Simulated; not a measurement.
# Cu3SbS4, r2SCAN +U: a self-consistent calculation at fixed positions

Program: an electronic-structure code (development build), plane waves with its own PAW datasets. The cell matches entry 9011133 of the Crystallography Open Database, at 1.026 times its volume per atom.

## Input

Lengths are in Å, energies in eV and positions fractional. Keys for the starting density, mixing and convergence are left out.

```yaml
crystal:
  lattice:
    - [-2.71566268, 2.71566268, 5.42325654]
    - [2.71566268, -2.71566268, 5.42325654]
    - [2.71566268, 2.71566268, -5.42325654]
  atoms:
    - { symbol: Cu, position: [0.5, 0.5, 0.0] }
    - { symbol: Cu, position: [0.75, 0.25, 0.5] }
    - { symbol: Cu, position: [0.25, 0.75, 0.5] }
    - { symbol: Sb, position: [0.0, 0.0, 0.0] }
    - { symbol: S, position: [0.387, 0.387, 0.51] }
    - { symbol: S, position: [0.613, 0.123, 0.0] }
    - { symbol: S, position: [0.877, 0.877, 0.49] }
    - { symbol: S, position: [0.123, 0.613, 0.0] }
kpoints:
  mp_grid: { grid: [4, 4, 5], shift: [0.0, 0.0, 0.5] }
magnetization:
  spin_polarized: true
scf:
  occupations: { method: fermi_dirac, width: 0.0202 }
hamiltonian:
  pseudopotentials: { kind: paw }
  xc: r2scan
  hubbard:
    projectors: all-electron-ortho-atomic
    sites: [{ species: Cu, l: d, u_eff: 4.05 }]
basis:
  ecutwfc: 500
```

## Result

- Free energy: -30017.4249 eV per cell, -3752.1781 eV per atom (its zero depends on the PAW datasets)
- Energy extrapolated to zero smearing: -30017.4249 eV per cell
- Valence electrons: 96
- k-points at the start of the run: 27
- Spin: collinear, with every site's spin moment under 0.01 μB

Electrons near each atom are the smooth valence density's integral over a sphere (radii in Å: Cu 1.40, Sb 1.40, S 1.32). The spheres may overlap, only waves up to 11 Å⁻¹ are summed, and the values aren't ionic charges.

| Atom | Electrons |
|---|---|
| Cu 1 | 18.58 |
| Cu 2 | 18.78 |
| Cu 3 | 18.78 |
| Sb 4 | 13.11 |
| S 5 | 5.42 |
| S 6 | 5.42 |
| S 7 | 5.42 |
| S 8 | 5.42 |

Long-wave Fourier components of the smooth valence density, as its integral over the cell times exp(-iG·r), in electrons:

| h k l | d, Å | Re | Im |
|---|---|---|---|
| 1 1 -1 | 5.423 | -6.76 | 0.00 |
| 0 1 0 | 4.856 | -5.70 | 0.00 |
| 0 1 -1 | 4.856 | -5.70 | 0.00 |
| 1 0 0 | 4.856 | -5.70 | 0.00 |
| 1 0 -1 | 4.856 | -5.70 | 0.00 |
| 0 0 1 | 3.841 | -5.75 | 0.00 |
| 1 -1 0 | 3.841 | -5.75 | 0.00 |
| 0 2 -1 | 3.134 | 53.7 | -11.2 |
| 1 1 0 | 3.134 | 53.7 | 11.2 |
| 1 1 -2 | 3.134 | 53.7 | 11.2 |
| 2 0 -1 | 3.134 | 53.7 | -11.2 |
| 1 2 -2 | 3.010 | -5.73 | 0.00 |
| 1 2 -1 | 3.010 | -5.73 | 0.00 |
| 2 1 -1 | 3.010 | -5.73 | 0.00 |

This state isn't known to be the ground state.
